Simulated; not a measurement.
# TaO6CoSr2, a composed functional: a self-consistent calculation at fixed positions

Program: an electronic-structure code (development build), plane waves with its own PAW datasets. The cell is a known structure type with other elements put in, at an estimated volume. It was generated, and needn't be a real material.

## Input

Lengths are in Å, energies in eV and positions fractional. Keys for the starting density, mixing and convergence are left out.

```yaml
crystal:
  lattice:
    - [0.0, 4.015968, 4.015968]
    - [4.015968, 0.0, 4.015968]
    - [4.015968, 4.015968, 0.0]
  atoms:
    - { symbol: Ta, position: [0.0, 0.0, 0.0] }
    - { symbol: O, position: [0.75, 0.25, 0.25] }
    - { symbol: O, position: [0.25, 0.75, 0.25] }
    - { symbol: O, position: [0.25, 0.75, 0.75] }
    - { symbol: O, position: [0.75, 0.25, 0.75] }
    - { symbol: O, position: [0.25, 0.25, 0.75] }
    - { symbol: O, position: [0.75, 0.75, 0.25] }
    - { symbol: Co, position: [0.5, 0.5, 0.5] }
    - { symbol: Sr, position: [0.25, 0.25, 0.25] }
    - { symbol: Sr, position: [0.75, 0.75, 0.75] }
kpoints:
  mp_grid: { grid: [2, 2, 2], shift: [0, 0, 0] }
magnetization:
  spin_polarized: false
scf:
  occupations: { method: fermi_dirac }
hamiltonian:
  pseudopotentials: { kind: paw }
  xc:
    exchange: pbe
    correlation: pbe
    exx: { coeff: 0.484, omega: 0.255 }
basis:
  ecutwfc: 420
```

## Result

The hybrid ran on the mesh above. Its free energy and density were then corrected to a 4×4×4 mesh, by adding the change that a PBE run showed between the two meshes.

- Free energy: -25568.5363 eV per cell, -2556.8536 eV per atom (its zero depends on the PAW datasets)
- Valence electrons: 86
- k-points at the start of the run: 3
- Spin: not polarised

Electrons near each atom are the smooth valence density's integral over a sphere (radii in Å: Ta 1.40, O 0.95, Co 1.39, Sr 1.40). The spheres may overlap, only waves up to 11 Å⁻¹ are summed, and the values aren't ionic charges.

| Atom | Electrons |
|---|---|
| Ta 1 | 11.59 |
| O 2 | 5.78 |
| O 3 | 5.78 |
| O 4 | 5.78 |
| O 5 | 5.78 |
| O 6 | 5.78 |
| O 7 | 5.78 |
| Co 8 | 16.81 |
| Sr 9 | 7.93 |
| Sr 10 | 7.93 |

Long-wave Fourier components of the smooth valence density, as its integral over the cell times exp(-iG·r), in electrons:

| h k l | d, Å | Re | Im |
|---|---|---|---|
| 0 0 1 | 4.637 | -5.35 | 0.00 |
| 0 1 0 | 4.637 | -5.35 | 0.00 |
| 1 0 0 | 4.637 | -5.35 | 0.00 |
| 1 1 1 | 4.637 | -5.35 | 0.00 |
| 0 1 1 | 4.016 | 20.3 | 0.00 |
| 1 0 1 | 4.016 | 20.3 | 0.00 |
| 1 1 0 | 4.016 | 20.3 | 0.00 |
| 0 1 -1 | 2.840 | 17.6 | 0.00 |
| 1 0 -1 | 2.840 | 17.6 | 0.00 |
| 1 1 2 | 2.840 | 17.6 | 0.00 |
| 1 -1 0 | 2.840 | 17.6 | 0.00 |
| 1 2 1 | 2.840 | 17.6 | 0.00 |
| 2 1 1 | 2.840 | 17.6 | 0.00 |
| 0 1 2 | 2.422 | -6.16 | 0.00 |

This state isn't known to be the ground state.
